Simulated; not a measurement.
# Zn2Ge2O8Lu4, LDA: a self-consistent calculation at fixed positions

Program: an electronic-structure code (development build), plane waves with its own PAW datasets. The cell is a known structure type with other elements put in, at an estimated volume. It was generated, and needn't be a real material.

## Input

Lengths are in Å, energies in eV and positions fractional. Keys for the starting density, mixing and convergence are left out.

```yaml
crystal:
  lattice:
    - [7.329352, 0.0, 0.0]
    - [0.0, 5.777441, 0.0]
    - [0.043546, 0.0, 5.69655]
  atoms:
    - { symbol: Zn, position: [0.0, 0.192, 0.001] }
    - { symbol: Zn, position: [0.5, 0.808, 0.501] }
    - { symbol: Ge, position: [0.252, 0.698, 0.022] }
    - { symbol: Ge, position: [0.752, 0.302, 0.522] }
    - { symbol: O, position: [0.712, 0.587, 0.429] }
    - { symbol: O, position: [0.212, 0.413, 0.929] }
    - { symbol: Lu, position: [0.5, 0.198, 0.001] }
    - { symbol: Lu, position: [0.0, 0.802, 0.501] }
    - { symbol: O, position: [0.299, 0.705, 0.303] }
    - { symbol: O, position: [0.799, 0.295, 0.803] }
    - { symbol: Lu, position: [0.75, 0.7, 0.0] }
    - { symbol: Lu, position: [0.25, 0.3, 0.5] }
    - { symbol: O, position: [0.95, 0.212, 0.352] }
    - { symbol: O, position: [0.45, 0.788, 0.852] }
    - { symbol: O, position: [0.566, 0.15, 0.44] }
    - { symbol: O, position: [0.066, 0.85, 0.94] }
kpoints:
  mp_grid: { grid: [3, 3, 3], shift: [0.5, 0.5, 0.0] }
magnetization:
  spin_polarized: false
scf:
  occupations: { method: fermi_dirac }
  lower_state_search: "off"
hamiltonian:
  pseudopotentials: { kind: paw }
  xc: lda
basis:
  ecutwfc: 420
```

## Result

- Free energy: -77337.6875 eV per cell, -4833.6055 eV per atom (its zero depends on the PAW datasets)
- Energy extrapolated to zero smearing: -77337.4852 eV per cell
- Valence electrons: 200
- k-points at the start of the run: 10
- Spin: not polarised

Electrons near each atom are the smooth valence density's integral over a sphere (radii in Å: Zn 1.40, Ge 1.40, O 0.95, Lu 1.40). The spheres may overlap, only waves up to 11 Å⁻¹ are summed, and the values aren't ionic charges.

| Atom | Electrons |
|---|---|
| Zn 1 | 11.57 |
| Zn 2 | 11.57 |
| Ge 3 | 15.52 |
| Ge 4 | 15.52 |
| O 5 | 5.71 |
| O 6 | 5.71 |
| Lu 7 | 22.79 |
| Lu 8 | 22.79 |
| O 9 | 5.83 |
| O 10 | 5.83 |
| Lu 11 | 22.80 |
| Lu 12 | 22.80 |
| O 13 | 5.68 |
| O 14 | 5.68 |
| O 15 | 5.75 |
| O 16 | 5.75 |

Long-wave Fourier components of the smooth valence density, as its integral over the cell times exp(-iG·r), in electrons:

| h k l | d, Å | Re | Im |
|---|---|---|---|
| 0 1 0 | 5.777 | -3.07 | 0.00 |
| 1 1 0 | 4.537 | -6.67 | 13.8 |
| 1 -1 0 | 4.537 | 6.67 | -13.8 |
| 1 0 1 | 4.514 | -19.3 | 6.58 |
| 1 0 -1 | 4.481 | -11.2 | 6.91 |
| 0 1 1 | 4.056 | 3.04 | 8.41 |
| 0 1 -1 | 4.056 | -3.04 | 8.41 |
| 2 0 0 | 3.665 | -4.91 | 0.16 |
| 1 1 1 | 3.557 | -2.56 | -2.45 |
| 1 -1 1 | 3.557 | -2.56 | -2.45 |
| 1 1 -1 | 3.541 | -5.14 | 0.44 |
| 1 -1 -1 | 3.541 | -5.14 | 0.44 |
| 2 1 0 | 3.095 | 48.4 | -0.67 |
| 2 -1 0 | 3.095 | 48.4 | -0.67 |

This state isn't known to be the ground state.
